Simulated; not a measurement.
# SiTi2O4, r2SCAN +U: a self-consistent calculation at fixed positions

Program: an electronic-structure code (development build), plane waves with its own PAW datasets. The cell is a known structure type with other elements put in, at an estimated volume. It was generated, and needn't be a real material.

## Input

Lengths are in Å, energies in eV and positions fractional. Keys for the starting density, mixing and convergence are left out.

```yaml
crystal:
  lattice:
    - [0.0, 3.42718087, 0.0]
    - [3.42718087, 0.0, 0.0]
    - [1.71358994, 1.71358994, -5.10171482]
  atoms:
    - { symbol: Si, position: [0.0, 0.0, 0.0] }
    - { symbol: Ti, position: [0.374, 0.374, 0.252] }
    - { symbol: Ti, position: [0.626, 0.626, 0.748] }
    - { symbol: O, position: [0.5, 0.0, 0.0] }
    - { symbol: O, position: [0.0, 0.5, 0.0] }
    - { symbol: O, position: [0.1647, 0.1647, 0.6706] }
    - { symbol: O, position: [0.8353, 0.8353, 0.3294] }
kpoints:
  mp_grid: { grid: [6, 6, 4], shift: [0.0, 0.0, 0.0] }
magnetization:
  spin_polarized: false
scf:
  occupations: { method: cold, width: 0.0556 }
  lower_state_search: "off"
hamiltonian:
  pseudopotentials: { kind: paw }
  xc: r2scan
  hubbard:
    projectors: all-electron-ortho-atomic
    sites: [{ species: Ti, l: d, u_eff: 3.91 }]
basis:
  ecutwfc: 500
```

## Result

- Free energy: -7917.9698 eV per cell, -1131.1385 eV per atom (its zero depends on the PAW datasets)
- Energy extrapolated to zero smearing: -7917.9700 eV per cell
- Valence electrons: 52
- k-points at the start of the run: 47
- Spin: not polarised

Electrons near each atom are the smooth valence density's integral over a sphere (radii in Å: Si 1.40, Ti 1.40, O 0.95). The spheres may overlap, only waves up to 11 Å⁻¹ are summed, and the values aren't ionic charges.

| Atom | Electrons |
|---|---|
| Si 1 | 8.24 |
| Ti 2 | 11.36 |
| Ti 3 | 11.36 |
| O 4 | 6.15 |
| O 5 | 6.15 |
| O 6 | 5.91 |
| O 7 | 5.91 |

Eigenvalues of the Hubbard occupation matrices (for one spin):

- Ti 2 3d: 0.07 0.09 0.09 0.52 0.56
- Ti 3 3d: 0.07 0.09 0.09 0.52 0.56

Long-wave Fourier components of the smooth valence density, as its integral over the cell times exp(-iG·r), in electrons:

| h k l | d, Å | Re | Im |
|---|---|---|---|
| 0 0 1 | 5.102 | 7.88 | 0.00 |
| 0 1 0 | 3.249 | -4.99 | 0.00 |
| 1 0 0 | 3.249 | -4.99 | 0.00 |
| 0 1 1 | 3.249 | -4.99 | 0.00 |
| 1 0 1 | 3.249 | -4.99 | 0.00 |
| 0 0 2 | 2.551 | -8.75 | 0.00 |
| 1 -1 0 | 2.423 | 12.8 | 0.00 |
| 1 1 1 | 2.423 | 12.9 | 0.00 |
| 0 1 2 | 2.414 | 1.34 | 0.00 |
| 0 1 -1 | 2.414 | 1.34 | 0.00 |
| 1 0 2 | 2.414 | 1.34 | 0.00 |
| 1 0 -1 | 2.414 | 1.34 | 0.00 |
| 1 1 0 | 2.189 | -10.1 | 0.00 |
| 1 1 2 | 2.189 | -10.1 | 0.00 |

A later search on this cell and these settings reached a state 15 meV per atom lower, so the state above isn't the ground state.
